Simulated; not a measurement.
# O8Ga2P2, r2SCAN: a self-consistent calculation at fixed positions

Program: an electronic-structure code (development build), plane waves with its own PAW datasets. The cell matches entry 1532560 of the Crystallography Open Database, at 1.013 times its volume per atom.

## Input

Lengths are in Å, energies in eV and positions fractional. Keys for the starting density, mixing and convergence are left out.

```yaml
crystal:
  lattice:
    - [3.5084525, 3.49579966, 0.0]
    - [3.5084525, -3.49579966, 0.0]
    - [0.0, 0.0, -6.90624284]
  atoms:
    - { symbol: O, position: [0.228, 0.176, 0.813] }
    - { symbol: O, position: [0.772, 0.824, 0.313] }
    - { symbol: O, position: [0.176, 0.228, 0.187] }
    - { symbol: O, position: [0.824, 0.772, 0.687] }
    - { symbol: O, position: [0.612, 0.27, 0.031] }
    - { symbol: O, position: [0.388, 0.73, 0.531] }
    - { symbol: O, position: [0.27, 0.612, 0.969] }
    - { symbol: O, position: [0.73, 0.388, 0.469] }
    - { symbol: Ga, position: [0.186, 0.814, 0.75] }
    - { symbol: Ga, position: [0.814, 0.186, 0.25] }
    - { symbol: P, position: [0.316, 0.316, 0.0] }
    - { symbol: P, position: [0.684, 0.684, 0.5] }
kpoints:
  mp_grid: { grid: [4, 4, 3], shift: [0.5, 0.5, 0.0] }
magnetization:
  spin_polarized: false
scf:
  occupations: { method: fermi_dirac }
hamiltonian:
  pseudopotentials: { kind: paw }
  xc: r2scan
basis:
  ecutwfc: 500
```

## Result

- Free energy: -13654.0527 eV per cell, -1137.8377 eV per atom (its zero depends on the PAW datasets)
- Energy extrapolated to zero smearing: -13654.0527 eV per cell
- Valence electrons: 84
- k-points at the start of the run: 12
- Spin: not polarised

Electrons near each atom are the smooth valence density's integral over a sphere (radii in Å: O 0.95, Ga 1.40, P 1.39). The spheres may overlap, only waves up to 11 Å⁻¹ are summed, and the values aren't ionic charges.

| Atom | Electrons |
|---|---|
| O 1 | 5.97 |
| O 2 | 5.97 |
| O 3 | 5.97 |
| O 4 | 5.97 |
| O 5 | 6.00 |
| O 6 | 6.00 |
| O 7 | 6.00 |
| O 8 | 6.00 |
| Ga 9 | 13.02 |
| Ga 10 | 13.02 |
| P 11 | 10.27 |
| P 12 | 10.27 |

Long-wave Fourier components of the smooth valence density, as its integral over the cell times exp(-iG·r), in electrons:

| h k l | d, Å | Re | Im |
|---|---|---|---|
| 0 1 0 | 4.953 | 2.64 | 0.00 |
| 1 0 0 | 4.953 | 2.64 | 0.00 |
| 0 1 1 | 4.025 | -22.7 | -15.5 |
| 0 1 -1 | 4.025 | 22.7 | -15.5 |
| 1 0 1 | 4.025 | 22.7 | -15.5 |
| 1 0 -1 | 4.025 | -22.7 | -15.5 |
| 1 1 0 | 3.509 | 14.7 | 0.00 |
| 1 -1 0 | 3.496 | -1.57 | 0.00 |
| 0 0 2 | 3.453 | -10.8 | 0.00 |
| 1 1 1 | 3.128 | 0.00 | 10.6 |
| 1 1 -1 | 3.128 | 0.00 | 10.6 |
| 1 -1 1 | 3.119 | 15.5 | 0.00 |
| 1 -1 -1 | 3.119 | -15.5 | 0.00 |
| 0 1 2 | 2.833 | -18.7 | -0.20 |

This state isn't known to be the ground state.
